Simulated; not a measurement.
# FeKSe2O8, PBEsol +U: a self-consistent calculation at fixed positions

Program: an electronic-structure code (development build), plane waves with its own PAW datasets. The cell is a known structure type with other elements put in, at an estimated volume. It was generated, and needn't be a real material.

## Input

Lengths are in Å, energies in eV and positions fractional. Keys for the starting density, mixing and convergence are left out.

```yaml
crystal:
  lattice:
    - [4.1733289, 2.64327869, 0.0]
    - [4.1733289, -2.64327869, 0.0]
    - [0.68294093, 0.0, -8.01549488]
  atoms:
    - { symbol: Fe, position: [0.0, 0.0, 0.0] }
    - { symbol: K, position: [0.0, 0.0, 0.5] }
    - { symbol: Se, position: [0.37, 0.37, 0.798] }
    - { symbol: Se, position: [0.63, 0.63, 0.202] }
    - { symbol: O, position: [0.2369, 0.2369, 0.9372] }
    - { symbol: O, position: [0.7631, 0.7631, 0.0628] }
    - { symbol: O, position: [0.3124, 0.3124, 0.63] }
    - { symbol: O, position: [0.6876, 0.6876, 0.37] }
    - { symbol: O, position: [0.7071, 0.2411, 0.819] }
    - { symbol: O, position: [0.7589, 0.2929, 0.181] }
    - { symbol: O, position: [0.2929, 0.7589, 0.181] }
    - { symbol: O, position: [0.2411, 0.7071, 0.819] }
kpoints:
  mp_grid: { grid: [4, 4, 3], shift: [0.5, 0.5, 0.5] }
magnetization:
  spin_polarized: false
scf:
  occupations: { method: fermi_dirac, width: 0.0269 }
  lower_state_search: "off"
hamiltonian:
  pseudopotentials: { kind: paw }
  xc: pbesol
  hubbard:
    projectors: atomic
    sites:
      - { species: Fe, l: d, u_eff: 2.1 }
      - { species: O, l: p, u_eff: 4.54 }
basis:
  ecutwfc: 420
```

## Result

- Free energy: -21275.8206 eV per cell, -1772.9850 eV per atom (its zero depends on the PAW datasets)
- Energy extrapolated to zero smearing: -21275.8088 eV per cell
- Valence electrons: 105
- k-points at the start of the run: 16
- Spin: not polarised

Electrons near each atom are the smooth valence density's integral over a sphere (radii in Å: Fe 1.40, K 1.40, Se 1.40, O 0.95). The spheres may overlap, only waves up to 11 Å⁻¹ are summed, and the values aren't ionic charges.

| Atom | Electrons |
|---|---|
| Fe 1 | 15.66 |
| K 2 | 7.81 |
| Se 3 | 20.89 |
| Se 4 | 20.89 |
| O 5 | 6.06 |
| O 6 | 6.06 |
| O 7 | 6.09 |
| O 8 | 6.09 |
| O 9 | 6.02 |
| O 10 | 6.02 |
| O 11 | 6.02 |
| O 12 | 6.02 |

Eigenvalues of the Hubbard occupation matrices (for one spin):

- Fe 1 3d: 0.32 0.33 0.81 0.85 0.99
- O 5 2p: 0.86 0.95 0.95
- O 6 2p: 0.86 0.95 0.95
- O 7 2p: 0.87 0.95 0.95
- O 8 2p: 0.87 0.95 0.95
- O 9 2p: 0.86 0.94 0.96
- O 10 2p: 0.86 0.94 0.96
- O 11 2p: 0.86 0.94 0.96
- O 12 2p: 0.86 0.94 0.96

Long-wave Fourier components of the smooth valence density, as its integral over the cell times exp(-iG·r), in electrons:

| h k l | d, Å | Re | Im |
|---|---|---|---|
| 0 0 1 | 8.015 | 28.1 | 0.00 |
| 0 1 0 | 4.462 | -2.95 | 0.00 |
| 1 0 0 | 4.462 | -2.95 | 0.00 |
| 1 1 0 | 4.158 | 19.7 | 0.00 |
| 0 0 2 | 4.008 | -7.70 | 0.00 |
| 0 1 1 | 3.976 | 32.2 | 0.00 |
| 1 0 1 | 3.976 | 32.2 | 0.00 |
| 1 1 1 | 3.826 | -23.3 | 0.00 |
| 0 1 -1 | 3.825 | -23.4 | 0.00 |
| 1 0 -1 | 3.825 | -23.4 | 0.00 |
| 1 1 -1 | 3.569 | 41.6 | 0.00 |
| 0 1 2 | 3.051 | 37.1 | 0.00 |
| 1 0 2 | 3.051 | 37.1 | 0.00 |
| 1 1 2 | 3.016 | -8.52 | 0.00 |

This state isn't known to be the ground state.
